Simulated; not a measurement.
# HgCd4As3, PBE: a self-consistent calculation at fixed positions

Program: an electronic-structure code (development build), plane waves with its own PAW datasets. The cell is a known structure type with other elements put in, at an estimated volume. It was generated, and needn't be a real material.

## Input

Lengths are in Å, energies in eV and positions fractional. Keys for the starting density, mixing and convergence are left out.

```yaml
crystal:
  lattice:
    - [4.392527, 0.0, 0.0]
    - [0.0, 4.392527, 0.0]
    - [0.0, 0.0, 10.531716]
  atoms:
    - { symbol: Hg, position: [0.0, 0.0, 0.5] }
    - { symbol: Cd, position: [0.0, 0.5, 0.16323] }
    - { symbol: Cd, position: [0.5, 0.0, 0.16323] }
    - { symbol: Cd, position: [0.0, 0.5, 0.83677] }
    - { symbol: Cd, position: [0.5, 0.0, 0.83677] }
    - { symbol: As, position: [0.5, 0.5, 0.3015] }
    - { symbol: As, position: [0.5, 0.5, 0.6985] }
    - { symbol: As, position: [0.0, 0.0, 0.0] }
kpoints:
  mp_grid: { grid: [4, 4, 2], shift: [0.0, 0.0, 0.5] }
magnetization:
  spin_polarized: false
scf:
  occupations: { method: methfessel_paxton, width: 0.0792 }
  lower_state_search: "off"
hamiltonian:
  pseudopotentials: { kind: paw }
  xc: pbe
basis:
  ecutwfc: 420
```

## Result

- Free energy: -61398.8909 eV per cell, -7674.8614 eV per atom (its zero depends on the PAW datasets)
- Energy extrapolated to zero smearing: -61398.8904 eV per cell
- Valence electrons: 145
- k-points at the start of the run: 6
- Spin: not polarised

Electrons near each atom are the smooth valence density's integral over a sphere (radii in Å: Hg 1.40, Cd 1.40, As 1.40). The spheres may overlap, only waves up to 11 Å⁻¹ are summed, and the values aren't ionic charges.

| Atom | Electrons |
|---|---|
| Hg 1 | 18.47 |
| Cd 2 | 18.82 |
| Cd 3 | 18.82 |
| Cd 4 | 18.82 |
| Cd 5 | 18.82 |
| As 6 | 14.00 |
| As 7 | 14.00 |
| As 8 | 14.14 |

Long-wave Fourier components of the smooth valence density, as its integral over the cell times exp(-iG·r), in electrons:

| h k l | d, Å | Re | Im |
|---|---|---|---|
| 0 0 1 | 10.532 | 25.9 | 0.00 |
| 0 0 2 | 5.266 | -22.6 | 0.00 |
| 0 1 0 | 4.393 | 3.58 | 0.00 |
| 1 0 0 | 4.393 | 3.58 | 0.00 |
| 0 1 1 | 4.054 | 4.06 | 0.00 |
| 0 1 -1 | 4.054 | 4.06 | 0.00 |
| 1 0 1 | 4.054 | 4.06 | 0.00 |
| 1 0 -1 | 4.054 | 4.06 | 0.00 |
| 0 0 3 | 3.511 | -43.9 | 0.00 |
| 0 1 2 | 3.373 | 41.8 | 0.00 |
| 0 1 -2 | 3.373 | 41.8 | 0.00 |
| 1 0 2 | 3.373 | 41.8 | 0.00 |
| 1 0 -2 | 3.373 | 41.8 | 0.00 |
| 1 1 0 | 3.106 | -11.2 | 0.00 |

This state isn't known to be the ground state.
